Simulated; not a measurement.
# Ho2Fe4, PBE: a self-consistent calculation at fixed positions

Program: an electronic-structure code (development build), plane waves with its own PAW datasets. The cell is strained, with displaced atoms. It was generated, and needn't be a real material.

## Input

Lengths are in Å, energies in eV and positions fractional. Keys for the starting density, mixing and convergence are left out.

```yaml
crystal:
  lattice:
    - [0.028089, 3.680693, 3.699168]
    - [3.635525, 0.122679, 3.604578]
    - [3.760087, 3.710665, -0.001883]
  atoms:
    - { symbol: Ho, position: [0.165096, 0.101461, 0.103358] }
    - { symbol: Ho, position: [0.896144, 0.811824, 0.866525] }
    - { symbol: Fe, position: [0.486632, 0.532272, 0.498381] }
    - { symbol: Fe, position: [0.991998, 0.477557, 0.545842] }
    - { symbol: Fe, position: [0.525001, 0.479857, 0.985357] }
    - { symbol: Fe, position: [0.460429, 0.041638, 0.489267] }
kpoints:
  mp_grid: { grid: [4, 5, 4], shift: [0.0, 0.0, 0.0] }
magnetization:
  spin_polarized: false
scf:
  occupations: { method: fermi_dirac }
  lower_state_search: "off"
hamiltonian:
  pseudopotentials: { kind: paw }
  xc: pbe
basis:
  ecutwfc: 420
```

## Result

- Free energy: -40554.5009 eV per cell, -6759.0835 eV per atom (its zero depends on the PAW datasets)
- Energy extrapolated to zero smearing: -40553.7671 eV per cell
- Valence electrons: 106
- k-points at the start of the run: 42
- Spin: not polarised

Electrons near each atom are the smooth valence density's integral over a sphere (radii in Å: Ho 1.40, Fe 1.40). The spheres may overlap, only waves up to 11 Å⁻¹ are summed, and the values aren't ionic charges.

| Atom | Electrons |
|---|---|
| Ho 1 | 19.13 |
| Ho 2 | 19.15 |
| Fe 3 | 15.72 |
| Fe 4 | 15.79 |
| Fe 5 | 15.74 |
| Fe 6 | 15.76 |

Long-wave Fourier components of the smooth valence density, as its integral over the cell times exp(-iG·r), in electrons:

| h k l | d, Å | Re | Im |
|---|---|---|---|
| 0 0 1 | 4.280 | -2.15 | 6.34 |
| 1 1 1 | 4.279 | 0.79 | -2.90 |
| 1 0 0 | 4.235 | -4.75 | -5.85 |
| 0 1 0 | 4.091 | -7.29 | 1.08 |
| 0 1 1 | 3.680 | -2.22 | -5.55 |
| 1 1 0 | 3.651 | -5.45 | -4.60 |
| 1 0 1 | 3.631 | -0.85 | 9.01 |
| 1 1 2 | 2.641 | -22.9 | -3.28 |
| 1 0 -1 | 2.628 | 24.1 | -5.13 |
| 2 1 1 | 2.609 | -23.3 | -2.44 |
| 1 2 1 | 2.558 | -21.4 | -17.7 |
| 0 1 -1 | 2.541 | 22.5 | 9.28 |
| 1 -1 0 | 2.532 | 21.7 | -14.7 |
| 0 1 2 | 2.253 | -31.3 | -5.42 |

This state isn't known to be the ground state.
